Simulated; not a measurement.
# PbTiS3, PBE: a self-consistent calculation at fixed positions

Program: an electronic-structure code (development build), plane waves with its own PAW datasets. The cell is a known structure type with other elements put in, at an estimated volume. It was generated, and needn't be a real material.

## Input

Lengths are in Å, energies in eV and positions fractional. Keys for the starting density, mixing and convergence are left out.

```yaml
crystal:
  lattice:
    - [4.54948845, 0.0, 0.0]
    - [0.0, 4.54948845, 0.0]
    - [0.0, 0.0, 4.54948845]
  atoms:
    - { symbol: Pb, position: [0.0, 0.0, 0.0] }
    - { symbol: Ti, position: [0.5, 0.5, 0.5] }
    - { symbol: S, position: [0.0, 0.5, 0.5] }
    - { symbol: S, position: [0.5, 0.0, 0.5] }
    - { symbol: S, position: [0.5, 0.5, 0.0] }
kpoints:
  mp_grid: { grid: [4, 4, 4], shift: [0.0, 0.0, 0.0] }
magnetization:
  spin_polarized: false
scf:
  occupations: { method: fermi_dirac }
  lower_state_search: "off"
hamiltonian:
  pseudopotentials: { kind: paw }
  xc: pbe
basis:
  ecutwfc: 420
```

## Result

- Free energy: -17115.5748 eV per cell, -3423.1150 eV per atom (its zero depends on the PAW datasets)
- Energy extrapolated to zero smearing: -17115.5570 eV per cell
- Valence electrons: 44
- k-points at the start of the run: 10
- Spin: not polarised

Electrons near each atom are the smooth valence density's integral over a sphere (radii in Å: Pb 1.40, Ti 1.40, S 1.32). The spheres may overlap, only waves up to 11 Å⁻¹ are summed, and the values aren't ionic charges.

| Atom | Electrons |
|---|---|
| Pb 1 | 11.73 |
| Ti 2 | 11.70 |
| S 3 | 5.50 |
| S 4 | 5.50 |
| S 5 | 5.50 |

Long-wave Fourier components of the smooth valence density, as its integral over the cell times exp(-iG·r), in electrons:

| h k l | d, Å | Re | Im |
|---|---|---|---|
| 0 0 1 | 4.550 | -3.44 | 0.00 |
| 0 1 0 | 4.550 | -3.44 | 0.00 |
| 1 0 0 | 4.550 | -3.44 | 0.00 |
| 0 1 1 | 3.217 | 12.6 | 0.00 |
| 0 1 -1 | 3.217 | 12.6 | 0.00 |
| 1 0 1 | 3.217 | 12.6 | 0.00 |
| 1 0 -1 | 3.217 | 12.6 | 0.00 |
| 1 1 0 | 3.217 | 12.6 | 0.00 |
| 1 -1 0 | 3.217 | 12.6 | 0.00 |
| 1 1 1 | 2.627 | 6.05 | 0.00 |
| 1 1 -1 | 2.627 | 6.05 | 0.00 |
| 1 -1 1 | 2.627 | 6.05 | 0.00 |
| 1 -1 -1 | 2.627 | 6.05 | 0.00 |
| 0 0 2 | 2.275 | 15.0 | 0.00 |

This state isn't known to be the ground state.
